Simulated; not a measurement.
# Ru4La2, r2SCAN: a self-consistent calculation at fixed positions

Program: an electronic-structure code (development build), plane waves with its own PAW datasets. The cell is a known structure type with other elements put in, at an estimated volume. It was generated, and needn't be a real material.

## Input

Lengths are in Å, energies in eV and positions fractional. Keys for the starting density, mixing and convergence are left out.

```yaml
crystal:
  lattice:
    - [0.0, 3.77506191, 3.77506191]
    - [3.77506191, 0.0, 3.77506191]
    - [3.77506191, 3.77506191, 0.0]
  atoms:
    - { symbol: Ru, position: [0.625, 0.625, 0.625] }
    - { symbol: Ru, position: [0.125, 0.625, 0.625] }
    - { symbol: Ru, position: [0.625, 0.625, 0.125] }
    - { symbol: Ru, position: [0.625, 0.125, 0.625] }
    - { symbol: La, position: [0.0, 0.0, 0.0] }
    - { symbol: La, position: [0.25, 0.25, 0.25] }
kpoints:
  mp_grid: { grid: [4, 4, 4], shift: [0.0, 0.0, 0.0] }
magnetization:
  spin_polarized: false
scf:
  occupations: { method: fermi_dirac }
  lower_state_search: "off"
hamiltonian:
  pseudopotentials: { kind: paw }
  xc: r2scan
basis:
  ecutwfc: 500
```

## Result

- Free energy: -36092.6745 eV per cell, -6015.4458 eV per atom (its zero depends on the PAW datasets)
- Energy extrapolated to zero smearing: -36092.5461 eV per cell
- Valence electrons: 86
- k-points at the start of the run: 8
- Spin: not polarised

Electrons near each atom are the smooth valence density's integral over a sphere (radii in Å: Ru 1.40, La 1.40). The spheres may overlap, only waves up to 11 Å⁻¹ are summed, and the values aren't ionic charges.

| Atom | Electrons |
|---|---|
| Ru 1 | 15.35 |
| Ru 2 | 15.35 |
| Ru 3 | 15.35 |
| Ru 4 | 15.35 |
| La 5 | 8.45 |
| La 6 | 8.45 |

Long-wave Fourier components of the smooth valence density, as its integral over the cell times exp(-iG·r), in electrons:

| h k l | d, Å | Re | Im |
|---|---|---|---|
| 0 0 1 | 4.359 | -11.1 | 11.1 |
| 0 1 0 | 4.359 | -11.1 | 11.1 |
| 1 0 0 | 4.359 | -11.1 | 11.1 |
| 1 1 1 | 4.359 | -11.1 | -11.1 |
| 0 1 -1 | 2.669 | 6.20 | 0.00 |
| 1 0 -1 | 2.669 | 6.20 | 0.00 |
| 1 1 2 | 2.669 | 6.20 | 0.00 |
| 1 2 1 | 2.669 | 6.20 | 0.00 |
| 1 -1 0 | 2.669 | 6.20 | 0.00 |
| 2 1 1 | 2.669 | 6.20 | 0.00 |
| 0 1 2 | 2.276 | 12.2 | 12.2 |
| 0 2 1 | 2.276 | 12.2 | 12.2 |
| 1 0 2 | 2.276 | 12.2 | 12.2 |
| 1 1 -1 | 2.276 | 12.2 | -12.2 |

This state isn't known to be the ground state.
